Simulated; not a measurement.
# LuBi2O4Cl, PBE with spin-orbit coupling: a self-consistent calculation at fixed positions

Program: an electronic-structure code (development build), plane waves with its own PAW datasets. The cell is a known structure type with other elements put in, then strained and with its atoms displaced. It was generated, and needn't be a real material.

## Input

Lengths are in Å, energies in eV and positions fractional. Keys for the starting density, mixing and convergence are left out.

```yaml
crystal:
  lattice:
    - [3.894304, -0.010964, -0.081648]
    - [-0.010964, 3.693076, 0.074545]
    - [-0.193873, 0.177006, 9.217291]
  atoms:
    - { symbol: Lu, position: [0.000409, 0.998907, 0.995265] }
    - { symbol: Bi, position: [0.512226, 0.497489, 0.728294] }
    - { symbol: Bi, position: [0.500826, 0.496045, 0.270341] }
    - { symbol: O, position: [0.494974, 0.013137, 0.857793] }
    - { symbol: O, position: [0.004114, 0.499305, 0.85275] }
    - { symbol: O, position: [0.487748, 0.993842, 0.148294] }
    - { symbol: O, position: [0.008693, 0.490948, 0.145896] }
    - { symbol: Cl, position: [0.991314, 0.000518, 0.492756] }
kpoints:
  mp_grid: { grid: [5, 5, 2], shift: [0.5, 0.0, 0.0] }
magnetization:
  noncollinear: true
  spin_orbit: true
scf:
  occupations: { method: fermi_dirac }
hamiltonian:
  pseudopotentials: { kind: paw_fr }
  xc: pbe
basis:
  ecutwfc: 420
```

## Result

- Free energy: -42980.4845 eV per cell, -5372.5606 eV per atom (its zero depends on the PAW datasets)
- Energy extrapolated to zero smearing: -42980.4845 eV per cell
- Valence electrons: 86
- k-points at the start of the run: 26
- Spin: spinor wavefunctions, with every site's spin moment under 0.01 μB

Electrons near each atom are the smooth valence density's integral over a sphere (radii in Å: Lu 1.40, Bi 1.40, O 0.95, Cl 1.28). The spheres may overlap, only waves up to 11 Å⁻¹ are summed, and the values aren't ionic charges.

| Atom | Electrons |
|---|---|
| Lu 1 | 23.03 |
| Bi 2 | 12.81 |
| Bi 3 | 12.84 |
| O 4 | 5.73 |
| O 5 | 5.72 |
| O 6 | 5.73 |
| O 7 | 5.71 |
| Cl 8 | 6.18 |

Long-wave Fourier components of the smooth valence density, as its integral over the cell times exp(-iG·r), in electrons:

| h k l | d, Å | Re | Im |
|---|---|---|---|
| 0 0 1 | 9.206 | 27.8 | 0.25 |
| 0 0 2 | 4.603 | -0.65 | 1.60 |
| 1 0 0 | 3.892 | 4.75 | 0.04 |
| 0 1 0 | 3.691 | 4.74 | -0.79 |
| 1 0 -1 | 3.639 | 18.0 | -1.52 |
| 1 0 1 | 3.532 | 16.0 | -0.41 |
| 0 1 1 | 3.473 | 17.0 | 0.08 |
| 0 1 -1 | 3.380 | 16.6 | -0.35 |
| 0 0 3 | 3.069 | 3.03 | 1.51 |
| 1 0 -2 | 3.035 | 36.3 | -1.59 |
| 0 1 2 | 2.936 | 35.7 | 2.02 |
| 1 0 2 | 2.912 | 34.6 | 1.08 |
| 0 1 -2 | 2.826 | 33.8 | -0.99 |
| 1 -1 0 | 2.684 | 16.2 | -0.88 |

This state isn't known to be the ground state.
